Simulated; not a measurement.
# V2Li2O4, PBE +U: a self-consistent calculation at fixed positions

Program: an electronic-structure code (development build), plane waves with its own PAW datasets. The cell is a known structure type with other elements put in, at an estimated volume. It was generated, and needn't be a real material.

## Input

Lengths are in Å, energies in eV and positions fractional. Keys for the starting density, mixing and convergence are left out.

```yaml
crystal:
  lattice:
    - [3.06658238, 0.0, 0.0]
    - [-1.53329068, 2.65574113, 0.0]
    - [-3.06658137, 1.77049341, 9.68038808]
  atoms:
    - { symbol: V, position: [0.0, 0.0, 0.0] }
    - { symbol: V, position: [0.0, 0.0, 0.5] }
    - { symbol: Li, position: [0.5, 0.5, 0.25] }
    - { symbol: Li, position: [0.5, 0.5, 0.75] }
    - { symbol: O, position: [0.25, 0.75, 0.375] }
    - { symbol: O, position: [0.25, 0.75, 0.875] }
    - { symbol: O, position: [0.75, 0.25, 0.125] }
    - { symbol: O, position: [0.75, 0.25, 0.625] }
kpoints:
  mp_grid: { grid: [7, 7, 2], shift: [0.0, 0.0, 0.0] }
magnetization:
  spin_polarized: false
scf:
  occupations: { method: fermi_dirac }
hamiltonian:
  pseudopotentials: { kind: paw }
  xc: pbe
  hubbard:
    projectors: all-electron-ortho-atomic
    sites: [{ species: V, l: d, u_eff: 6.5 }]
basis:
  ecutwfc: 420
```

## Result

- Free energy: -8500.0122 eV per cell, -1062.5015 eV per atom (its zero depends on the PAW datasets)
- Energy extrapolated to zero smearing: -8500.0122 eV per cell
- Valence electrons: 56
- k-points at the start of the run: 32
- Spin: not polarised

Electrons near each atom are the smooth valence density's integral over a sphere (radii in Å: V 1.40, Li 1.40, O 0.95). The spheres may overlap, only waves up to 11 Å⁻¹ are summed, and the values aren't ionic charges.

| Atom | Electrons |
|---|---|
| V 1 | 12.12 |
| V 2 | 12.12 |
| Li 3 | 3.25 |
| Li 4 | 3.25 |
| O 5 | 5.69 |
| O 6 | 5.69 |
| O 7 | 5.69 |
| O 8 | 5.69 |

Eigenvalues of the Hubbard occupation matrices (for one spin):

- V 1 3d: 0.07 0.08 0.20 0.24 0.99
- V 2 3d: 0.07 0.08 0.20 0.24 0.99

Long-wave Fourier components of the smooth valence density, as its integral over the cell times exp(-iG·r), in electrons:

| h k l | d, Å | Re | Im |
|---|---|---|---|
| 0 0 2 | 4.840 | 16.2 | 0.00 |
| 0 1 0 | 2.612 | 11.1 | 0.00 |
| 1 0 0 | 2.612 | 11.1 | 0.00 |
| 1 -1 -2 | 2.612 | 11.1 | 0.00 |
| 0 1 2 | 2.494 | 1.66 | 0.00 |
| 1 0 -2 | 2.494 | 1.66 | 0.00 |
| 1 -1 0 | 2.494 | 2.15 | 0.00 |
| 0 0 4 | 2.420 | 2.26 | 0.00 |
| 0 1 -2 | 2.143 | 28.9 | 0.00 |
| 1 0 2 | 2.143 | 28.9 | 0.00 |
| 1 -1 -4 | 2.143 | 28.2 | 0.00 |
| 0 1 4 | 1.960 | 8.04 | 0.00 |
| 1 0 -4 | 1.960 | 8.04 | 0.00 |
| 1 -1 2 | 1.960 | 8.85 | 0.00 |

This state isn't known to be the ground state.
